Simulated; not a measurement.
# Cs2Cu4Pd6, r2SCAN: a self-consistent calculation at fixed positions

Program: an electronic-structure code (development build), plane waves with its own PAW datasets. The cell is a known structure type with other elements put in, at an estimated volume. It was generated, and needn't be a real material.

## Input

Lengths are in Å, energies in eV and positions fractional. Keys for the starting density, mixing and convergence are left out.

```yaml
crystal:
  lattice:
    - [4.395199, 5.488842, 0.0]
    - [4.395199, -5.488842, 0.0]
    - [0.0, 0.0, -5.081261]
  atoms:
    - { symbol: Cs, position: [0.6722, 0.3278, 0.75] }
    - { symbol: Cs, position: [0.3278, 0.6722, 0.25] }
    - { symbol: Cu, position: [0.851, 0.851, 0.0] }
    - { symbol: Cu, position: [0.149, 0.149, 0.5] }
    - { symbol: Cu, position: [0.149, 0.149, 0.0] }
    - { symbol: Cu, position: [0.851, 0.851, 0.5] }
    - { symbol: Pd, position: [0.1204, 0.8796, 0.75] }
    - { symbol: Pd, position: [0.8796, 0.1204, 0.25] }
    - { symbol: Pd, position: [0.598, 0.836, 0.75] }
    - { symbol: Pd, position: [0.402, 0.164, 0.25] }
    - { symbol: Pd, position: [0.836, 0.598, 0.25] }
    - { symbol: Pd, position: [0.164, 0.402, 0.75] }
kpoints:
  mp_grid: { grid: [3, 3, 4], shift: [0.5, 0.5, 0.0] }
magnetization:
  spin_polarized: false
scf:
  occupations: { method: methfessel_paxton, width: 0.0149 }
  lower_state_search: "off"
hamiltonian:
  pseudopotentials: { kind: paw }
  xc: r2scan
basis:
  ecutwfc: 500
```

## Result

- Free energy: -79800.8086 eV per cell, -6650.0674 eV per atom (its zero depends on the PAW datasets)
- Energy extrapolated to zero smearing: -79800.8085 eV per cell
- Valence electrons: 202
- k-points at the start of the run: 12
- Spin: not polarised

Electrons near each atom are the smooth valence density's integral over a sphere (radii in Å: Cs 1.40, Cu 1.40, Pd 1.40). The spheres may overlap, only waves up to 11 Å⁻¹ are summed, and the values aren't ionic charges.

| Atom | Electrons |
|---|---|
| Cs 1 | 6.70 |
| Cs 2 | 6.70 |
| Cu 3 | 19.61 |
| Cu 4 | 19.61 |
| Cu 5 | 19.61 |
| Cu 6 | 19.61 |
| Pd 7 | 17.64 |
| Pd 8 | 17.64 |
| Pd 9 | 17.51 |
| Pd 10 | 17.51 |
| Pd 11 | 17.51 |
| Pd 12 | 17.51 |

Long-wave Fourier components of the smooth valence density, as its integral over the cell times exp(-iG·r), in electrons:

| h k l | d, Å | Re | Im |
|---|---|---|---|
| 0 1 0 | 6.862 | 49.9 | 0.00 |
| 1 0 0 | 6.862 | 49.9 | 0.00 |
| 1 -1 0 | 5.489 | 69.3 | 0.00 |
| 1 1 0 | 4.395 | -33.8 | 0.00 |
| 0 1 1 | 4.083 | -18.8 | 0.00 |
| 0 1 -1 | 4.083 | 18.8 | 0.00 |
| 1 0 1 | 4.083 | 18.8 | 0.00 |
| 1 0 -1 | 4.083 | -18.8 | 0.00 |
| 1 -1 1 | 3.729 | -19.9 | 0.00 |
| 1 -1 -1 | 3.729 | 19.9 | 0.00 |
| 0 2 0 | 3.431 | -24.6 | 0.00 |
| 2 0 0 | 3.431 | -24.6 | 0.00 |
| 1 -2 0 | 3.378 | 33.7 | 0.00 |
| 2 -1 0 | 3.378 | 33.7 | 0.00 |

This state isn't known to be the ground state.
